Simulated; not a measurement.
# Ba3Cr2O8, r2SCAN: a self-consistent calculation at fixed positions

Program: an electronic-structure code (development build), plane waves with its own PAW datasets. The cell matches entry 2216715 of the Crystallography Open Database, at 1.027 times its volume per atom.

## Input

Lengths are in Å, energies in eV and positions fractional. Keys for the starting density, mixing and convergence are left out.

```yaml
crystal:
  lattice:
    - [2.89792957, 1.67312178, 7.19254516]
    - [-2.89792957, 1.67312178, 7.19254516]
    - [0.0, -3.34624356, 7.19254516]
  atoms:
    - { symbol: Ba, position: [0.0, 0.0, 0.0] }
    - { symbol: Ba, position: [0.20592, 0.20592, 0.20592] }
    - { symbol: Ba, position: [0.79408, 0.79408, 0.79408] }
    - { symbol: Cr, position: [0.40704, 0.40704, 0.40704] }
    - { symbol: Cr, position: [0.59296, 0.59296, 0.59296] }
    - { symbol: O, position: [0.72703, 0.24207, 0.72703] }
    - { symbol: O, position: [0.72703, 0.72703, 0.24207] }
    - { symbol: O, position: [0.24207, 0.72703, 0.72703] }
    - { symbol: O, position: [0.27297, 0.75793, 0.27297] }
    - { symbol: O, position: [0.75793, 0.27297, 0.27297] }
    - { symbol: O, position: [0.27297, 0.27297, 0.75793] }
    - { symbol: O, position: [0.32872, 0.32872, 0.32872] }
    - { symbol: O, position: [0.67128, 0.67128, 0.67128] }
kpoints:
  mp_grid: { grid: [4, 4, 4], shift: [0.0, 0.0, 0.0] }
magnetization:
  spin_polarized: false
scf:
  occupations: { method: cold, width: 0.0207 }
  lower_state_search: "off"
hamiltonian:
  pseudopotentials: { kind: paw }
  xc: r2scan
total_charge: 2
basis:
  ecutwfc: 500
```

## Result

- Free energy: -29239.4828 eV per cell, -2249.1910 eV per atom (its zero depends on the PAW datasets)
- Energy extrapolated to zero smearing: -29239.4828 eV per cell
- Valence electrons: 104
- k-points at the start of the run: 13
- Spin: not polarised

Electrons near each atom are the smooth valence density's integral over a sphere (radii in Å: Ba 1.40, Cr 1.40, O 0.95). The spheres may overlap, only waves up to 11 Å⁻¹ are summed, and the values aren't ionic charges.

| Atom | Electrons |
|---|---|
| Ba 1 | 7.27 |
| Ba 2 | 7.28 |
| Ba 3 | 7.28 |
| Cr 4 | 15.69 |
| Cr 5 | 15.69 |
| O 6 | 5.62 |
| O 7 | 5.62 |
| O 8 | 5.62 |
| O 9 | 5.62 |
| O 10 | 5.62 |
| O 11 | 5.62 |
| O 12 | 5.62 |
| O 13 | 5.62 |

Long-wave Fourier components of the smooth valence density, as its integral over the cell times exp(-iG·r), in electrons:

| h k l | d, Å | Re | Im |
|---|---|---|---|
| 1 1 1 | 7.192 | 0.78 | 0.00 |
| 0 0 1 | 4.889 | -17.2 | 0.00 |
| 0 1 0 | 4.889 | -17.2 | 0.00 |
| 1 0 0 | 4.889 | -17.2 | 0.00 |
| 0 1 1 | 4.551 | 9.56 | 0.00 |
| 1 0 1 | 4.551 | 9.56 | 0.00 |
| 1 1 0 | 4.551 | 9.56 | 0.00 |
| 1 1 2 | 3.675 | -17.6 | 0.00 |
| 1 2 1 | 3.675 | -17.6 | 0.00 |
| 2 1 1 | 3.675 | -17.6 | 0.00 |
| 2 2 2 | 3.596 | -26.8 | 0.00 |
| 2 1 2 | 3.272 | 20.6 | 0.00 |
| 1 2 2 | 3.272 | 20.6 | 0.00 |
| 2 2 1 | 3.272 | 20.6 | 0.00 |

This state isn't known to be the ground state.
